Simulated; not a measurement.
# Ba2Zn, HSE06: a self-consistent calculation at fixed positions

Program: an electronic-structure code (development build), plane waves with its own PAW datasets. The cell is a known structure type with other elements put in, at an estimated volume. It was generated, and needn't be a real material.

## Input

Lengths are in Å, energies in eV and positions fractional. Keys for the starting density, mixing and convergence are left out.

```yaml
crystal:
  lattice:
    - [0.0, 4.090074, 0.0]
    - [4.090074, 0.0, 0.0]
    - [2.045037, 2.045037, -7.396217]
  atoms:
    - { symbol: Ba, position: [0.37, 0.37, 0.26] }
    - { symbol: Ba, position: [0.63, 0.63, 0.74] }
    - { symbol: Zn, position: [0.0, 0.0, 0.0] }
kpoints:
  mp_grid: { grid: [3, 3, 2], shift: [0, 0, 0] }
magnetization:
  spin_polarized: false
scf:
  occupations: { method: gaussian, width: 0.2561 }
hamiltonian:
  pseudopotentials: { kind: paw }
  xc: hse06
basis:
  ecutwfc: 420
```

## Result

The hybrid ran on the mesh above. Its free energy and density were then corrected to a 5×5×3 mesh, by adding the change that a PBE run showed between the two meshes.

- Free energy: -15227.9532 eV per cell, -5075.9844 eV per atom (its zero depends on the PAW datasets)
- Valence electrons: 32
- k-points at the start of the run: 8
- Spin: not polarised

Electrons near each atom are the smooth valence density's integral over a sphere (radii in Å: Ba 1.40, Zn 1.40). The spheres may overlap, only waves up to 11 Å⁻¹ are summed, and the values aren't ionic charges.

| Atom | Electrons |
|---|---|
| Ba 1 | 7.33 |
| Ba 2 | 7.33 |
| Zn 3 | 11.06 |

Long-wave Fourier components of the smooth valence density, as its integral over the cell times exp(-iG·r), in electrons:

| h k l | d, Å | Re | Im |
|---|---|---|---|
| 0 0 1 | 7.396 | 10.3 | 0.00 |
| 0 1 0 | 3.942 | 2.76 | 0.00 |
| 0 1 1 | 3.942 | 2.76 | 0.00 |
| 1 0 0 | 3.942 | 2.76 | 0.00 |
| 1 0 1 | 3.942 | 2.76 | 0.00 |
| 0 0 2 | 3.698 | 0.16 | 0.00 |
| 0 1 2 | 3.148 | 14.3 | 0.00 |
| 0 1 -1 | 3.148 | 14.3 | 0.00 |
| 1 0 2 | 3.148 | 14.3 | 0.00 |
| 1 0 -1 | 3.148 | 14.3 | 0.00 |
| 1 1 1 | 2.892 | 14.7 | 0.00 |
| 1 -1 0 | 2.892 | 14.6 | 0.00 |
| 1 1 0 | 2.693 | 7.40 | 0.00 |
| 1 1 2 | 2.693 | 7.41 | 0.00 |

This state isn't known to be the ground state.
